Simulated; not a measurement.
# Au2Li2Hg2, r2SCAN: a self-consistent calculation at fixed positions

Program: an electronic-structure code (development build), plane waves with its own PAW datasets. The cell is a known structure type with other elements put in, at an estimated volume. It was generated, and needn't be a real material.

## Input

Lengths are in Å, energies in eV and positions fractional. Keys for the starting density, mixing and convergence are left out.

```yaml
crystal:
  lattice:
    - [2.017213, 3.493912, 0.0]
    - [-2.017213, 3.493912, 0.0]
    - [0.0, 0.0, 8.461355]
  atoms:
    - { symbol: Au, position: [0.3333, 0.3334, 0.25] }
    - { symbol: Au, position: [0.6666, 0.6667, 0.75] }
    - { symbol: Li, position: [0.0, 0.0, 0.0] }
    - { symbol: Li, position: [0.0, 0.0, 0.5] }
    - { symbol: Hg, position: [0.3333, 0.3334, 0.75] }
    - { symbol: Hg, position: [0.6666, 0.6667, 0.25] }
kpoints:
  mp_grid: { grid: [5, 5, 2], shift: [0.0, 0.0, 0.0] }
magnetization:
  spin_polarized: false
scf:
  occupations: { method: fermi_dirac }
  lower_state_search: "off"
hamiltonian:
  pseudopotentials: { kind: paw }
  xc: r2scan
basis:
  ecutwfc: 500
```

## Result

- Free energy: -54388.8030 eV per cell, -9064.8005 eV per atom (its zero depends on the PAW datasets)
- Energy extrapolated to zero smearing: -54388.7643 eV per cell
- Valence electrons: 84
- k-points at the start of the run: 18
- Spin: not polarised

Electrons near each atom are the smooth valence density's integral over a sphere (radii in Å: Au 1.40, Li 1.40, Hg 1.40). The spheres may overlap, only waves up to 11 Å⁻¹ are summed, and the values aren't ionic charges.

| Atom | Electrons |
|---|---|
| Au 1 | 18.46 |
| Au 2 | 18.46 |
| Li 3 | 2.44 |
| Li 4 | 2.44 |
| Hg 5 | 19.27 |
| Hg 6 | 19.27 |

Long-wave Fourier components of the smooth valence density, as its integral over the cell times exp(-iG·r), in electrons:

| h k l | d, Å | Re | Im |
|---|---|---|---|
| 0 0 2 | 4.231 | -56.2 | 0.00 |
| 0 1 0 | 3.494 | -23.3 | 0.01 |
| 1 0 0 | 3.494 | -23.3 | -0.01 |
| 1 1 0 | 3.494 | -23.3 | 0.00 |
| 0 1 1 | 3.229 | 1.30 | 0.00 |
| 0 1 -1 | 3.229 | -1.30 | 0.00 |
| 1 0 1 | 3.229 | 1.30 | 0.00 |
| 1 0 -1 | 3.229 | -1.30 | 0.00 |
| 1 1 1 | 3.229 | -1.30 | 0.00 |
| 1 1 -1 | 3.229 | 1.30 | 0.00 |
| 0 1 2 | 2.694 | 25.2 | -0.01 |
| 0 1 -2 | 2.694 | 25.2 | -0.01 |
| 1 0 2 | 2.694 | 25.2 | 0.01 |
| 1 0 -2 | 2.694 | 25.2 | 0.01 |

This state isn't known to be the ground state.
